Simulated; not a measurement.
# Pd4La4Pb2, r2SCAN: a self-consistent calculation at fixed positions

Program: an electronic-structure code (development build), plane waves with its own PAW datasets. The cell is a crystal's, with a point defect. It was generated, and needn't be a real material.

## Input

Lengths are in Å, energies in eV and positions fractional. Keys for the starting density, mixing and convergence are left out.

```yaml
crystal:
  lattice:
    - [8.130385, 0.047432, 0.062031]
    - [0.047432, 8.143833, -0.070314]
    - [0.030689, -0.034787, 3.992717]
  atoms:
    - { symbol: Pd, position: [0.369833, 0.870901, 0.995412] }
    - { symbol: Pd, position: [0.132175, 0.391073, 0.975637] }
    - { symbol: Pd, position: [0.628278, 0.123388, 0.016731] }
    - { symbol: Pd, position: [0.850252, 0.625255, 0.983204] }
    - { symbol: La, position: [0.002106, 0.99992, 0.996118] }
    - { symbol: Pb, position: [0.499511, 0.486084, 0.023544] }
    - { symbol: La, position: [0.152565, 0.660749, 0.521422] }
    - { symbol: La, position: [0.31768, 0.174006, 0.509689] }
    - { symbol: La, position: [0.81456, 0.308183, 0.489953] }
    - { symbol: Pb, position: [0.660265, 0.822089, 0.471389] }
kpoints:
  mp_grid: { grid: [3, 3, 5], shift: [0.5, 0.5, 0.5] }
magnetization:
  spin_polarized: false
scf:
  occupations: { method: gaussian, width: 0.0726 }
  lower_state_search: "off"
hamiltonian:
  pseudopotentials: { kind: paw }
  xc: r2scan
basis:
  ecutwfc: 500
```

## Result

- Free energy: -76849.4546 eV per cell, -7684.9455 eV per atom (its zero depends on the PAW datasets)
- Energy extrapolated to zero smearing: -76849.4421 eV per cell
- Valence electrons: 144
- k-points at the start of the run: 23
- Spin: not polarised

Electrons near each atom are the smooth valence density's integral over a sphere (radii in Å: Pd 1.40, La 1.40, Pb 1.40). The spheres may overlap, only waves up to 11 Å⁻¹ are summed, and the values aren't ionic charges.

| Atom | Electrons |
|---|---|
| Pd 1 | 17.24 |
| Pd 2 | 17.35 |
| Pd 3 | 17.31 |
| Pd 4 | 17.26 |
| La 5 | 8.26 |
| Pb 6 | 12.03 |
| La 7 | 8.21 |
| La 8 | 8.20 |
| La 9 | 8.22 |
| Pb 10 | 11.98 |

Long-wave Fourier components of the smooth valence density, as its integral over the cell times exp(-iG·r), in electrons:

| h k l | d, Å | Re | Im |
|---|---|---|---|
| 0 1 0 | 8.143 | -3.07 | 2.90 |
| 1 0 0 | 8.129 | -6.80 | 4.01 |
| 1 1 0 | 5.787 | -21.5 | 0.90 |
| 1 -1 0 | 5.719 | -15.7 | 2.86 |
| 0 2 0 | 4.071 | 1.34 | 2.75 |
| 2 0 0 | 4.065 | -5.72 | -6.27 |
| 0 0 1 | 3.992 | 44.1 | 0.36 |
| 1 2 0 | 3.658 | 22.7 | -8.97 |
| 2 1 0 | 3.654 | -19.9 | -1.34 |
| 1 -2 0 | 3.623 | -23.0 | -1.24 |
| 2 -1 0 | 3.620 | 15.9 | 2.02 |
| 0 1 -1 | 3.609 | -5.86 | 0.58 |
| 1 0 1 | 3.605 | 0.86 | 2.81 |
| 1 0 -1 | 3.562 | -7.42 | -7.80 |

This state isn't known to be the ground state.
